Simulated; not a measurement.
# VO3Sr, PBE: a self-consistent calculation at fixed positions

Program: an electronic-structure code (development build), plane waves with its own PAW datasets. The cell is a known structure type with other elements put in, at an estimated volume. It was generated, and needn't be a real material.

## Input

Lengths are in Å, energies in eV and positions fractional. Keys for the starting density, mixing and convergence are left out.

```yaml
crystal:
  lattice:
    - [3.98252481, 0.0, 0.0]
    - [0.0, 3.98252481, 0.0]
    - [0.0, 0.0, 3.98252481]
  atoms:
    - { symbol: V, position: [0.0, 0.0, 0.0], spin: 1.0 }
    - { symbol: O, position: [0.5, 0.0, 0.0] }
    - { symbol: O, position: [0.0, 0.5, 0.0] }
    - { symbol: O, position: [0.0, 0.0, 0.5] }
    - { symbol: Sr, position: [0.5, 0.5, 0.5] }
kpoints:
  mp_grid: { grid: [5, 5, 5], shift: [0.0, 0.0, 0.0] }
magnetization:
  spin_polarized: true
scf:
  occupations: { method: fermi_dirac }
hamiltonian:
  pseudopotentials: { kind: paw }
  xc: pbe
basis:
  ecutwfc: 420
```

## Result

- Free energy: -8165.0142 eV per cell, -1633.0028 eV per atom (its zero depends on the PAW datasets)
- Energy extrapolated to zero smearing: -8164.9879 eV per cell
- Valence electrons: 41
- k-points at the start of the run: 10
- Spin: collinear
- Total spin moment of the cell: about 0.8 μB

Electrons near each atom are the smooth valence density's integral over a sphere (radii in Å: V 1.40, O 0.95, Sr 1.40). The spheres may overlap, only waves up to 11 Å⁻¹ are summed, and the values aren't ionic charges. The spin moments are the program's own, from other spheres that don't overlap.

| Atom | Electrons | Spin moment, μB |
|---|---|---|
| V 1 | 12.86 | 0.65 |
| O 2 | 5.66 | -0.01 |
| O 3 | 5.66 | -0.01 |
| O 4 | 5.66 | -0.01 |
| Sr 5 | 8.01 | 0.00 |

Long-wave Fourier components of the smooth valence density, as its integral over the cell times exp(-iG·r), in electrons:

| h k l | d, Å | Re | Im |
|---|---|---|---|
| 0 0 1 | 3.982 | 8.70 | 0.00 |
| 0 1 0 | 3.982 | 8.70 | 0.00 |
| 1 0 0 | 3.982 | 8.70 | 0.00 |
| 0 1 1 | 2.816 | 7.76 | 0.00 |
| 0 1 -1 | 2.816 | 7.76 | 0.00 |
| 1 0 1 | 2.816 | 7.76 | 0.00 |
| 1 0 -1 | 2.816 | 7.76 | 0.00 |
| 1 1 0 | 2.816 | 7.76 | 0.00 |
| 1 -1 0 | 2.816 | 7.76 | 0.00 |
| 1 1 1 | 2.299 | -7.34 | 0.00 |
| 1 1 -1 | 2.299 | -7.34 | 0.00 |
| 1 -1 1 | 2.299 | -7.34 | 0.00 |
| 1 -1 -1 | 2.299 | -7.34 | 0.00 |
| 0 0 2 | 1.991 | 16.8 | 0.00 |

This state isn't known to be the ground state.
